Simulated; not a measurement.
# Si4Mg, a composed functional: a self-consistent calculation at fixed positions

Program: an electronic-structure code (development build), plane waves with its own PAW datasets. The cell is a known structure type with other elements put in, then strained and with its atoms displaced. It was generated, and needn't be a real material.

## Input

Lengths are in Å, energies in eV and positions fractional. Keys for the starting density, mixing and convergence are left out.

```yaml
crystal:
  lattice:
    - [1.52635, 3.515053, 3.281526]
    - [1.521913, -3.49478, 3.261671]
    - [2.074644, -0.007862, -3.260868]
  atoms:
    - { symbol: Si, position: [0.512031, 0.82413, 0.19688] }
    - { symbol: Si, position: [0.116507, 0.449172, 0.805615] }
    - { symbol: Si, position: [0.413215, 0.182251, 0.898336] }
    - { symbol: Si, position: [0.81983, 0.556982, 0.198934] }
    - { symbol: Mg, position: [0.984799, 0.995046, 0.978975] }
kpoints:
  mp_grid: { grid: [2, 2, 3], shift: [0, 0, 0] }
magnetization:
  spin_polarized: false
scf:
  occupations: { method: cold, width: 0.061 }
hamiltonian:
  pseudopotentials: { kind: paw }
  xc:
    exchange: pbe
    correlation: pbe
    exx: { coeff: 0.474, omega: 0.111 }
basis:
  ecutwfc: 420
```

## Result

The hybrid ran on the mesh above. Its free energy and density were then corrected to a 4×4×6 mesh, by adding the change that a PBE run showed between the two meshes.

- Free energy: -4467.5821 eV per cell, -893.5164 eV per atom (its zero depends on the PAW datasets)
- Valence electrons: 26
- k-points at the start of the run: 8
- Spin: not polarised

Electrons near each atom are the smooth valence density's integral over a sphere (radii in Å: Si 1.40, Mg 1.40). The spheres may overlap, only waves up to 11 Å⁻¹ are summed, and the values aren't ionic charges.

| Atom | Electrons |
|---|---|
| Si 1 | 3.77 |
| Si 2 | 3.90 |
| Si 3 | 3.78 |
| Si 4 | 3.83 |
| Mg 5 | 9.13 |

Long-wave Fourier components of the smooth valence density, as its integral over the cell times exp(-iG·r), in electrons:

| h k l | d, Å | Re | Im |
|---|---|---|---|
| 1 0 0 | 4.604 | 6.63 | 0.27 |
| 0 1 0 | 4.585 | 5.86 | 0.32 |
| 1 -1 0 | 3.505 | 6.26 | 0.16 |
| 1 0 -1 | 3.390 | 3.75 | -1.89 |
| 0 1 -1 | 3.379 | 4.21 | -1.15 |
| 1 1 -1 | 3.267 | 8.44 | 0.31 |
| 0 0 1 | 3.258 | 9.70 | 0.51 |
| 1 1 0 | 3.042 | 3.75 | 0.23 |
| 2 0 -1 | 2.397 | 6.10 | 0.54 |
| 1 -1 -1 | 2.388 | 6.37 | -0.64 |
| 1 -1 1 | 2.385 | 5.97 | 1.07 |
| 0 2 -1 | 2.383 | 6.28 | -0.64 |
| 2 0 0 | 2.302 | 6.17 | 1.25 |
| 0 2 0 | 2.293 | 6.10 | 0.38 |

This state isn't known to be the ground state.
